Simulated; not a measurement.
# TiO, r2SCAN +U with spin-orbit coupling: a self-consistent calculation at fixed positions

Program: an electronic-structure code (development build), plane waves with its own PAW datasets. The cell is a known structure type with other elements put in, at an estimated volume. It was generated, and needn't be a real material.

## Input

Lengths are in Å, energies in eV and positions fractional. Keys for the starting density, mixing and convergence are left out.

```yaml
crystal:
  lattice:
    - [0.0, 2.2683051, 2.2683051]
    - [2.2683051, 0.0, 2.2683051]
    - [2.2683051, 2.2683051, 0.0]
  atoms:
    - { symbol: Ti, position: [0.0, 0.0, 0.0] }
    - { symbol: O, position: [0.5, 0.5, 0.5] }
kpoints:
  mp_grid: { grid: [7, 7, 7], shift: [0.0, 0.0, 0.0] }
magnetization:
  noncollinear: true
  spin_orbit: true
scf:
  occupations: { method: fermi_dirac, width: 0.0168 }
hamiltonian:
  pseudopotentials: { kind: paw_fr }
  xc: r2scan
  hubbard:
    projectors: all-electron-ortho-atomic
    sites: [{ species: Ti, l: d, u_eff: 5.73 }]
basis:
  ecutwfc: 500
```

## Result

- Free energy: -3070.4849 eV per cell, -1535.2425 eV per atom (its zero depends on the PAW datasets)
- Energy extrapolated to zero smearing: -3070.4849 eV per cell
- Valence electrons: 18
- k-points at the start of the run: 172 (the crystal's symmetry wasn't imposed)
- Spin: spinor wavefunctions, with every site's spin moment under 0.01 μB

Electrons near each atom are the smooth valence density's integral over a sphere (radii in Å: Ti 1.40, O 0.95). The spheres may overlap, only waves up to 11 Å⁻¹ are summed, and the values aren't ionic charges.

| Atom | Electrons |
|---|---|
| Ti 1 | 10.85 |
| O 2 | 5.78 |

Eigenvalues of the Hubbard occupation matrices (spin and orbital together):

- Ti 1 3d: 0.06 0.06 0.06 0.06 0.10 0.10 0.10 0.10 0.96 0.96

Long-wave Fourier components of the smooth valence density, as its integral over the cell times exp(-iG·r), in electrons:

| h k l | d, Å | Re | Im |
|---|---|---|---|
| 0 0 1 | 2.619 | 2.41 | 0.00 |
| 0 1 0 | 2.619 | 2.41 | 0.00 |
| 1 0 0 | 2.619 | 2.50 | 0.00 |
| 1 1 1 | 2.619 | 2.41 | 0.00 |
| 0 1 1 | 2.268 | 9.27 | 0.00 |
| 1 0 1 | 2.268 | 9.27 | 0.00 |
| 1 1 0 | 2.268 | 9.27 | 0.00 |
| 0 1 -1 | 1.604 | 5.43 | 0.00 |
| 1 0 -1 | 1.604 | 5.68 | 0.00 |
| 1 1 2 | 1.604 | 5.43 | 0.00 |
| 1 2 1 | 1.604 | 5.43 | 0.00 |
| 1 -1 0 | 1.604 | 5.68 | 0.00 |
| 2 1 1 | 1.604 | 5.68 | 0.00 |
| 0 1 2 | 1.368 | 1.06 | 0.00 |

A later search on this cell and these settings reached a state 745 meV per atom lower, so the state above isn't the ground state.
